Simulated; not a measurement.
# Al2PdZn2, r2SCAN: a self-consistent calculation at fixed positions

Program: an electronic-structure code (development build), plane waves with its own PAW datasets. The cell is a known structure type with other elements put in, then strained and with its atoms displaced. It was generated, and needn't be a real material.

## Input

Lengths are in Å, energies in eV and positions fractional. Keys for the starting density, mixing and convergence are left out.

```yaml
crystal:
  lattice:
    - [3.6e-05, 4.065902, 0.01614]
    - [4.034938, 3.6e-05, -0.002768]
    - [2.021038, 2.012258, -5.184798]
  atoms:
    - { symbol: Al, position: [0.752597, 0.238249, 0.498641] }
    - { symbol: Al, position: [0.247005, 0.759652, 0.498163] }
    - { symbol: Pd, position: [0.991922, 0.993982, 0.013321] }
    - { symbol: Zn, position: [0.397625, 0.371924, 0.238766] }
    - { symbol: Zn, position: [0.630156, 0.622751, 0.750114] }
kpoints:
  mp_grid: { grid: [5, 5, 4], shift: [0.5, 0.0, 0.5] }
magnetization:
  spin_polarized: false
scf:
  occupations: { method: fermi_dirac }
  lower_state_search: "off"
hamiltonian:
  pseudopotentials: { kind: paw }
  xc: r2scan
basis:
  ecutwfc: 500
```

## Result

- Free energy: -14716.4950 eV per cell, -2943.2990 eV per atom (its zero depends on the PAW datasets)
- Energy extrapolated to zero smearing: -14716.4590 eV per cell
- Valence electrons: 48
- k-points at the start of the run: 50
- Spin: not polarised

Electrons near each atom are the smooth valence density's integral over a sphere (radii in Å: Al 1.40, Pd 1.40, Zn 1.40). The spheres may overlap, only waves up to 11 Å⁻¹ are summed, and the values aren't ionic charges.

| Atom | Electrons |
|---|---|
| Al 1 | 2.28 |
| Al 2 | 2.27 |
| Pd 3 | 17.02 |
| Zn 4 | 11.57 |
| Zn 5 | 11.59 |

Long-wave Fourier components of the smooth valence density, as its integral over the cell times exp(-iG·r), in electrons:

| h k l | d, Å | Re | Im |
|---|---|---|---|
| 0 0 1 | 5.191 | 12.6 | -1.30 |
| 1 0 0 | 3.796 | -0.36 | 1.93 |
| 1 0 1 | 3.776 | 0.51 | 0.23 |
| 0 1 1 | 3.763 | -0.38 | -1.35 |
| 0 1 0 | 3.759 | 0.45 | 0.29 |
| 1 1 1 | 2.864 | 26.9 | -0.55 |
| 1 -1 0 | 2.864 | 26.8 | -1.56 |
| 1 0 -1 | 2.646 | 20.4 | 0.18 |
| 0 1 2 | 2.629 | 20.6 | -0.47 |
| 0 1 -1 | 2.625 | 21.0 | 1.08 |
| 1 0 2 | 2.625 | 21.2 | -1.42 |
| 0 0 2 | 2.596 | -4.78 | -2.81 |
| 1 -1 -1 | 2.515 | 11.4 | 0.79 |
| 1 1 0 | 2.513 | 10.8 | 0.85 |

This state isn't known to be the ground state.
